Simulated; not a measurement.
# Ga2Ca2N2, PBE: a self-consistent calculation at fixed positions

Program: an electronic-structure code (development build), plane waves with its own PAW datasets. The cell matches entry 2106735 of the Crystallography Open Database, at 1.005 times its volume per atom.

## Input

Lengths are in Å, energies in eV and positions fractional. Keys for the starting density, mixing and convergence are left out.

```yaml
crystal:
  lattice:
    - [3.575773, 0.0, 0.0]
    - [0.0, 3.575773, 0.0]
    - [0.0, 0.0, 7.570221]
  atoms:
    - { symbol: Ga, position: [0.0, 0.5, 0.0839] }
    - { symbol: Ga, position: [0.5, 0.0, 0.9161] }
    - { symbol: Ca, position: [0.0, 0.5, 0.6503] }
    - { symbol: Ca, position: [0.5, 0.0, 0.3497] }
    - { symbol: "N", position: [0.0, 0.5, 0.33] }
    - { symbol: "N", position: [0.5, 0.0, 0.67] }
kpoints:
  mp_grid: { grid: [5, 5, 3], shift: [0.0, 0.0, 0.0] }
magnetization:
  spin_polarized: false
scf:
  occupations: { method: fermi_dirac }
  lower_state_search: "off"
hamiltonian:
  pseudopotentials: { kind: paw }
  xc: pbe
basis:
  ecutwfc: 420
```

## Result

- Free energy: -11971.9704 eV per cell, -1995.3284 eV per atom (its zero depends on the PAW datasets)
- Energy extrapolated to zero smearing: -11971.9443 eV per cell
- Valence electrons: 56
- k-points at the start of the run: 12
- Spin: not polarised

Electrons near each atom are the smooth valence density's integral over a sphere (radii in Å: Ga 1.40, Ca 1.40, N 1.02). The spheres may overlap, only waves up to 11 Å⁻¹ are summed, and the values aren't ionic charges.

| Atom | Electrons |
|---|---|
| Ga 1 | 12.24 |
| Ga 2 | 12.24 |
| Ca 3 | 8.65 |
| Ca 4 | 8.65 |
| N 5 | 4.82 |
| N 6 | 4.82 |

Long-wave Fourier components of the smooth valence density, as its integral over the cell times exp(-iG·r), in electrons:

| h k l | d, Å | Re | Im |
|---|---|---|---|
| 0 0 1 | 7.570 | 5.85 | 0.00 |
| 0 0 2 | 3.785 | 1.50 | 0.00 |
| 0 1 1 | 3.233 | 0.00 | 6.22 |
| 0 1 -1 | 3.233 | 0.00 | -6.22 |
| 1 0 1 | 3.233 | 0.00 | -6.22 |
| 1 0 -1 | 3.233 | 0.00 | 6.22 |
| 0 1 2 | 2.599 | 0.00 | 18.7 |
| 0 1 -2 | 2.599 | 0.00 | -18.7 |
| 1 0 2 | 2.599 | 0.00 | -18.7 |
| 1 0 -2 | 2.599 | 0.00 | 18.7 |
| 1 1 0 | 2.529 | -31.9 | 0.00 |
| 1 -1 0 | 2.529 | -31.9 | 0.00 |
| 0 0 3 | 2.523 | 15.3 | 0.00 |
| 1 1 1 | 2.398 | -5.70 | 0.00 |

This state isn't known to be the ground state.
